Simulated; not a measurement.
# NdB2Ru3, PBE: a self-consistent calculation at fixed positions

Program: an electronic-structure code (development build), plane waves with its own PAW datasets. The cell matches entry 4331428 of the Crystallography Open Database, at 1.017 times its volume per atom.

## Input

Lengths are in Å, energies in eV and positions fractional. Keys for the starting density, mixing and convergence are left out.

```yaml
crystal:
  lattice:
    - [5.568603, 0.0, 0.0]
    - [-2.784301, 4.822553, 0.0]
    - [0.0, 0.0, 3.026633]
  atoms:
    - { symbol: Nd, position: [0.0, 0.0, 0.0] }
    - { symbol: B, position: [0.3333, 0.6667, 0.0] }
    - { symbol: B, position: [0.6666, 0.3333, 0.0] }
    - { symbol: Ru, position: [0.5, 0.0, 0.5] }
    - { symbol: Ru, position: [0.5, 0.5, 0.5] }
    - { symbol: Ru, position: [0.0, 0.5, 0.5] }
kpoints:
  mp_grid: { grid: [4, 4, 6], shift: [0.0, 0.0, 0.0] }
magnetization:
  spin_polarized: false
scf:
  occupations: { method: fermi_dirac }
  lower_state_search: "off"
hamiltonian:
  pseudopotentials: { kind: paw }
  xc: pbe
basis:
  ecutwfc: 420
```

## Result

- Free energy: -25280.4146 eV per cell, -4213.4024 eV per atom (its zero depends on the PAW datasets)
- Energy extrapolated to zero smearing: -25280.1834 eV per cell
- Valence electrons: 68
- k-points at the start of the run: 28
- Spin: not polarised

Electrons near each atom are the smooth valence density's integral over a sphere (radii in Å: Nd 1.40, B 1.15, Ru 1.40). The spheres may overlap, only waves up to 11 Å⁻¹ are summed, and the values aren't ionic charges.

| Atom | Electrons |
|---|---|
| Nd 1 | 11.65 |
| B 2 | 3.11 |
| B 3 | 3.11 |
| Ru 4 | 15.44 |
| Ru 5 | 15.44 |
| Ru 6 | 15.44 |

Long-wave Fourier components of the smooth valence density, as its integral over the cell times exp(-iG·r), in electrons:

| h k l | d, Å | Re | Im |
|---|---|---|---|
| 0 1 0 | 4.823 | -5.12 | 0.00 |
| 1 0 0 | 4.823 | -5.12 | 0.00 |
| 1 -1 0 | 4.823 | -5.12 | 0.00 |
| 0 0 1 | 3.027 | -19.7 | 0.00 |
| 1 1 0 | 2.784 | -0.84 | 0.00 |
| 1 -2 0 | 2.784 | -0.84 | 0.00 |
| 2 -1 0 | 2.784 | -0.84 | 0.00 |
| 0 1 1 | 2.564 | 12.3 | 0.00 |
| 0 1 -1 | 2.564 | 12.3 | 0.00 |
| 1 0 1 | 2.564 | 12.3 | 0.00 |
| 1 0 -1 | 2.564 | 12.3 | 0.00 |
| 1 -1 1 | 2.564 | 12.3 | 0.00 |
| 1 -1 -1 | 2.564 | 12.3 | 0.00 |
| 0 2 0 | 2.411 | 26.4 | 0.00 |

This state isn't known to be the ground state.
